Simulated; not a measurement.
# Mn4Si4Bi2, PBE: a self-consistent calculation at fixed positions

Program: an electronic-structure code (development build), plane waves with its own PAW datasets. The cell is a slab in vacuum. It was generated, and needn't be a real material.

## Input

Lengths are in Å, energies in eV and positions fractional. Keys for the starting density, mixing and convergence are left out.

```yaml
crystal:
  lattice:
    - [6.190948, 0.0, 0.0]
    - [1.43948, 3.970603, 0.0]
    - [0.0, 0.0, 23.67843263]
  atoms:
    - { symbol: Mn, position: [0.706612, 0.650497, 0.46253583] }
    - { symbol: Mn, position: [0.972076, 0.516377, 0.62683244] }
    - { symbol: Mn, position: [0.577605, 0.297357, 0.38723631] }
    - { symbol: Mn, position: [0.835868, 0.070812, 0.54689625] }
    - { symbol: Si, position: [0.544622, 0.238624, 0.48713113] }
    - { symbol: Si, position: [0.74163, 0.08976, 0.64102354] }
    - { symbol: Si, position: [0.780825, 0.525551, 0.35897646] }
    - { symbol: Si, position: [0.01244, 0.497005, 0.52228772] }
    - { symbol: Bi, position: [0.067798, 0.01127, 0.42166709] }
    - { symbol: Bi, position: [0.423735, 0.758644, 0.58277202] }
kpoints:
  mp_grid: { grid: [3, 5, 1], shift: [0.5, 0.0, 0.0] }
magnetization:
  spin_polarized: false
scf:
  occupations: { method: fermi_dirac }
  lower_state_search: "off"
hamiltonian:
  pseudopotentials: { kind: paw }
  xc: pbe
efield:
  axis: 3
  dipole_correction: true
basis:
  ecutwfc: 420
```

## Result

- Free energy: -42921.9090 eV per cell, -4292.1909 eV per atom (its zero depends on the PAW datasets)
- Energy extrapolated to zero smearing: -42921.5930 eV per cell
- Valence electrons: 106
- k-points at the start of the run: 8
- Spin: not polarised

Electrons near each atom are the smooth valence density's integral over a sphere (radii in Å: Mn 1.40, Si 1.40, Bi 1.40). The spheres may overlap, only waves up to 11 Å⁻¹ are summed, and the values aren't ionic charges.

| Atom | Electrons |
|---|---|
| Mn 1 | 14.72 |
| Mn 2 | 14.20 |
| Mn 3 | 14.66 |
| Mn 4 | 14.80 |
| Si 5 | 3.59 |
| Si 6 | 3.23 |
| Si 7 | 3.72 |
| Si 8 | 3.46 |
| Bi 9 | 12.71 |
| Bi 10 | 12.63 |

Long-wave Fourier components of the smooth valence density, as its integral over the cell times exp(-iG·r), in electrons:

| h k l | d, Å | Re | Im |
|---|---|---|---|
| 0 0 1 | 23.678 | -89.1 | 2.40 |
| 0 0 2 | 11.839 | 47.9 | -2.51 |
| 0 0 3 | 7.893 | -3.87 | 0.02 |
| 0 0 4 | 5.920 | -24.0 | 3.11 |
| 1 0 0 | 5.820 | 5.43 | 28.9 |
| 1 0 1 | 5.652 | -1.53 | -15.5 |
| 1 0 -1 | 5.652 | -6.55 | -34.2 |
| 1 0 2 | 5.223 | -2.98 | 3.35 |
| 1 0 -2 | 5.223 | 5.03 | 27.9 |
| 0 0 5 | 4.736 | 29.8 | -4.31 |
| 1 0 3 | 4.684 | 5.04 | -0.50 |
| 1 0 -3 | 4.684 | -2.68 | -14.1 |
| 1 0 4 | 4.150 | -3.10 | 7.32 |
| 1 0 -4 | 4.150 | 1.29 | 0.52 |

This state isn't known to be the ground state.
